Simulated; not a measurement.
# Ag2F6Rb2, r2SCAN: a self-consistent calculation at fixed positions

Program: an electronic-structure code (development build), plane waves with its own PAW datasets. The cell is a known structure type with other elements put in, at an estimated volume, with no exact symmetry. It was generated, and needn't be a real material.

## Input

Lengths are in Å, energies in eV and positions fractional. Keys for the starting density, mixing and convergence are left out.

```yaml
crystal:
  lattice:
    - [-3.32187152, 3.29889506, 4.28526209]
    - [3.35822244, -3.21110336, 4.24665152]
    - [3.09612129, 2.98535314, -4.21936641]
  atoms:
    - { symbol: Ag, position: [0.512354, 0.013999, 0.521442] }
    - { symbol: Ag, position: [0.993479, 0.500176, 0.500646] }
    - { symbol: F, position: [0.752552, 0.250389, 0.496633] }
    - { symbol: F, position: [0.254713, 0.773903, 0.504826] }
    - { symbol: Rb, position: [0.253185, 0.25773, 0.008147] }
    - { symbol: Rb, position: [0.743432, 0.736911, 0.975838] }
    - { symbol: F, position: [0.725331, 0.229996, 0.951198] }
    - { symbol: F, position: [0.221885, 0.256112, 0.498589] }
    - { symbol: F, position: [0.273368, 0.782077, 0.047748] }
    - { symbol: F, position: [0.772751, 0.723171, 0.501479] }
kpoints:
  mp_grid: { grid: [4, 4, 4], shift: [0.0, 0.5, 0.5] }
magnetization:
  spin_polarized: false
scf:
  occupations: { method: fermi_dirac }
  lower_state_search: "off"
hamiltonian:
  pseudopotentials: { kind: paw }
  xc: r2scan
basis:
  ecutwfc: 500
```

## Result

- Free energy: -26625.2220 eV per cell, -2662.5222 eV per atom (its zero depends on the PAW datasets)
- Energy extrapolated to zero smearing: -26625.1889 eV per cell
- Valence electrons: 98
- k-points at the start of the run: 32
- Spin: not polarised

Electrons near each atom are the smooth valence density's integral over a sphere (radii in Å: Ag 1.40, F 0.96, Rb 1.40). The spheres may overlap, only waves up to 11 Å⁻¹ are summed, and the values aren't ionic charges.

| Atom | Electrons |
|---|---|
| Ag 1 | 18.29 |
| Ag 2 | 17.96 |
| F 3 | 6.70 |
| F 4 | 6.69 |
| Rb 5 | 7.44 |
| Rb 6 | 7.45 |
| F 7 | 6.76 |
| F 8 | 6.68 |
| F 9 | 6.69 |
| F 10 | 6.70 |

Long-wave Fourier components of the smooth valence density, as the integral over the cell of the density times exp(-iG·r), in electrons:

| h k l | d, Å | Re | Im |
|---|---|---|---|
| 0 1 0 | 5.165 | 0.78 | -1.62 |
| 1 0 -1 | 5.117 | 0.63 | 0.12 |
| 1 0 0 | 5.105 | -0.28 | 1.87 |
| 0 1 -1 | 5.002 | -0.44 | -0.46 |
| 1 -1 0 | 4.662 | -31.9 | -2.72 |
| 0 0 1 | 4.342 | -31.8 | 2.78 |
| 1 1 -1 | 4.265 | 31.2 | 2.22 |
| 1 -1 -1 | 3.221 | 24.5 | 2.75 |
| 2 0 -1 | 3.161 | -24.0 | -0.72 |
| 1 -1 1 | 3.136 | 24.0 | -0.14 |
| 0 2 -1 | 3.133 | -23.8 | 1.33 |
| 1 1 0 | 3.075 | -23.4 | -1.02 |
| 1 1 -2 | 3.011 | -22.9 | -3.62 |
| 2 -1 -1 | 2.790 | -4.19 | 0.30 |

This state isn't known to be the ground state.
